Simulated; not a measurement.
# Ir2SiBBa, r2SCAN: a self-consistent calculation at fixed positions

Program: an electronic-structure code (development build), plane waves with its own PAW datasets. The cell is a crystal's, with a point defect. It was generated, and needn't be a real material.

## Input

Lengths are in Å, energies in eV and positions fractional. Keys for the starting density, mixing and convergence are left out.

```yaml
crystal:
  lattice:
    - [0.019299, 4.217289, -0.024383]
    - [4.063039, 0.019299, -0.027892]
    - [2.081597, 2.153635, -6.121139]
  atoms:
    - { symbol: Ir, position: [0.816028, 0.215458, 0.468364] }
    - { symbol: Ir, position: [0.29987, 0.707048, 0.519931] }
    - { symbol: Si, position: [0.413759, 0.405445, 0.259589] }
    - { symbol: B, position: [0.570858, 0.639548, 0.785516] }
    - { symbol: Ba, position: [0.948316, 0.005517, 0.025833] }
kpoints:
  mp_grid: { grid: [5, 5, 3], shift: [0.5, 0.5, 0.5] }
magnetization:
  spin_polarized: false
scf:
  occupations: { method: gaussian, width: 0.0445 }
  lower_state_search: "off"
hamiltonian:
  pseudopotentials: { kind: paw }
  xc: r2scan
basis:
  ecutwfc: 500
```

## Result

- Free energy: -30656.3465 eV per cell, -6131.2693 eV per atom (its zero depends on the PAW datasets)
- Energy extrapolated to zero smearing: -30656.3444 eV per cell
- Valence electrons: 51
- k-points at the start of the run: 38
- Spin: not polarised

Electrons near each atom are the smooth valence density's integral over a sphere (radii in Å: Ir 1.40, Si 1.40, B 1.15, Ba 1.40). The spheres may overlap, only waves up to 11 Å⁻¹ are summed, and the values aren't ionic charges.

| Atom | Electrons |
|---|---|
| Ir 1 | 15.82 |
| Ir 2 | 15.81 |
| Si 3 | 3.58 |
| B 4 | 2.21 |
| Ba 5 | 7.42 |

Long-wave Fourier components of the smooth valence density, as its integral over the cell times exp(-iG·r), in electrons:

| h k l | d, Å | Re | Im |
|---|---|---|---|
| 0 0 1 | 6.094 | -21.7 | -2.84 |
| 1 0 1 | 3.999 | 5.76 | 0.21 |
| 1 0 0 | 3.971 | 2.80 | 1.06 |
| 0 1 1 | 3.870 | -0.81 | -1.14 |
| 0 1 0 | 3.839 | 1.63 | 0.02 |
| 0 0 2 | 3.047 | 20.0 | 1.16 |
| 1 0 2 | 2.943 | -0.15 | 0.96 |
| 1 1 1 | 2.939 | -14.0 | 1.57 |
| 1 -1 0 | 2.912 | -10.7 | 12.7 |
| 1 0 -1 | 2.909 | -0.17 | 3.51 |
| 0 1 2 | 2.892 | 9.34 | -0.04 |
| 0 1 -1 | 2.854 | 7.73 | 1.35 |
| 1 1 2 | 2.666 | 19.4 | -0.47 |
| 1 -1 -1 | 2.630 | 16.3 | -9.06 |

This state isn't known to be the ground state.
